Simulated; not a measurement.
# Ir3Hf, a composed functional: a self-consistent calculation at fixed positions

Program: an electronic-structure code (development build), plane waves with its own PAW datasets. The cell is a crystal's, with a point defect. It was generated, and needn't be a real material.

## Input

Lengths are in Å, energies in eV and positions fractional. Keys for the starting density, mixing and convergence are left out.

```yaml
crystal:
  lattice:
    - [4.092449, -0.037015, 0.018947]
    - [-0.037015, 3.915014, 0.020898]
    - [0.018947, 0.020898, 3.924734]
  atoms:
    - { symbol: Ir, position: [0.968082, 0.473242, 0.576576] }
    - { symbol: Hf, position: [0.493235, 0.050072, 0.490675] }
    - { symbol: Ir, position: [0.518975, 0.541127, 0.982259] }
    - { symbol: Ir, position: [0.972785, 0.996491, 0.976968] }
kpoints:
  mp_grid: { grid: [5, 5, 5], shift: [0.0, 0.0, 0.5] }
magnetization:
  spin_polarized: false
scf:
  occupations: { method: fermi_dirac }
  lower_state_search: "off"
hamiltonian:
  pseudopotentials: { kind: paw }
  xc: { exchange: r2scan, correlation: pbesol }
basis:
  ecutwfc: 500
```

## Result

- Free energy: -51632.4699 eV per cell, -12908.1175 eV per atom (its zero depends on the PAW datasets)
- Energy extrapolated to zero smearing: -51632.4256 eV per cell
- Valence electrons: 77
- k-points at the start of the run: 63
- Spin: not polarised

Electrons near each atom are the smooth valence density's integral over a sphere (radii in Å: Ir 1.40, Hf 1.40). The spheres may overlap, only waves up to 11 Å⁻¹ are summed, and the values aren't ionic charges.

| Atom | Electrons |
|---|---|
| Ir 1 | 16.39 |
| Hf 2 | 24.28 |
| Ir 3 | 16.30 |
| Ir 4 | 16.30 |

Long-wave Fourier components of the smooth valence density, as its integral over the cell times exp(-iG·r), in electrons:

| h k l | d, Å | Re | Im |
|---|---|---|---|
| 1 0 0 | 4.092 | -8.26 | 5.30 |
| 0 0 1 | 3.924 | -6.63 | 7.67 |
| 0 1 0 | 3.914 | 7.45 | -4.92 |
| 1 -1 0 | 2.855 | -6.45 | -3.45 |
| 1 0 1 | 2.846 | 7.11 | 7.31 |
| 1 0 -1 | 2.819 | 9.62 | -3.79 |
| 1 1 0 | 2.803 | -6.84 | -0.54 |
| 0 1 1 | 2.787 | -7.21 | 4.30 |
| 0 1 -1 | 2.757 | -7.44 | 13.7 |
| 1 -1 -1 | 2.310 | 34.2 | 7.92 |
| 1 -1 1 | 2.308 | 33.3 | 6.44 |
| 1 1 1 | 2.296 | 34.4 | -3.27 |
| 1 1 -1 | 2.265 | 30.9 | -2.18 |
| 2 0 0 | 2.046 | 29.2 | 3.93 |

This state isn't known to be the ground state.
